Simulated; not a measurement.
# P2Cu2Hf2, PBE: a self-consistent calculation at fixed positions

Program: an electronic-structure code (development build), plane waves with its own PAW datasets. The cell is strained, with displaced atoms. It was generated, and needn't be a real material.

## Input

Lengths are in Å, energies in eV and positions fractional. Keys for the starting density, mixing and convergence are left out.

```yaml
crystal:
  lattice:
    - [5.648516, 3.299788, -0.066907]
    - [-1.87327, 3.283215, 0.009416]
    - [1.825744, 3.273406, 6.043735]
  atoms:
    - { symbol: P, position: [0.06196, 0.396712, 0.206838] }
    - { symbol: P, position: [0.542442, 0.863095, 0.276516] }
    - { symbol: Cu, position: [0.337419, 0.674912, 0.647755] }
    - { symbol: Cu, position: [0.844111, 0.179282, 0.620298] }
    - { symbol: Hf, position: [0.004175, 0.997454, 0.98441] }
    - { symbol: Hf, position: [0.470435, 0.550908, 0.988059] }
kpoints:
  mp_grid: { grid: [3, 5, 3], shift: [0.5, 0.0, 0.5] }
magnetization:
  spin_polarized: false
scf:
  occupations: { method: fermi_dirac, width: 0.027 }
  lower_state_search: "off"
hamiltonian:
  pseudopotentials: { kind: paw }
  xc: pbe
basis:
  ecutwfc: 420
```

## Result

- Free energy: -46203.0777 eV per cell, -7700.5130 eV per atom (its zero depends on the PAW datasets)
- Energy extrapolated to zero smearing: -46203.0738 eV per cell
- Valence electrons: 100
- k-points at the start of the run: 23
- Spin: not polarised

Electrons near each atom are the smooth valence density's integral over a sphere (radii in Å: P 1.39, Cu 1.40, Hf 1.40). The spheres may overlap, only waves up to 11 Å⁻¹ are summed, and the values aren't ionic charges.

| Atom | Electrons |
|---|---|
| P 1 | 4.74 |
| P 2 | 4.37 |
| Cu 3 | 18.40 |
| Cu 4 | 18.15 |
| Hf 5 | 23.81 |
| Hf 6 | 23.77 |

Long-wave Fourier components of the smooth valence density, as its integral over the cell times exp(-iG·r), in electrons:

| h k l | d, Å | Re | Im |
|---|---|---|---|
| 0 0 1 | 6.072 | 23.0 | 22.4 |
| 1 0 0 | 5.808 | 0.83 | -5.69 |
| 1 0 1 | 5.709 | 2.24 | -6.82 |
| 0 1 1 | 3.614 | -2.07 | 7.37 |
| 0 1 0 | 3.604 | 0.21 | 6.57 |
| 1 0 -1 | 3.474 | -1.94 | -5.85 |
| 1 0 2 | 3.411 | 3.40 | -1.18 |
| 1 1 1 | 3.287 | 17.0 | 29.0 |
| 2 0 1 | 3.270 | 20.1 | -22.4 |
| 1 -1 0 | 3.258 | 16.5 | 37.6 |
| 0 0 2 | 3.036 | 27.7 | -23.2 |
| 2 0 0 | 2.904 | 23.1 | 29.2 |
| 1 1 0 | 2.898 | 59.1 | -6.65 |
| 1 -1 -1 | 2.889 | 57.1 | -1.61 |

This state isn't known to be the ground state.
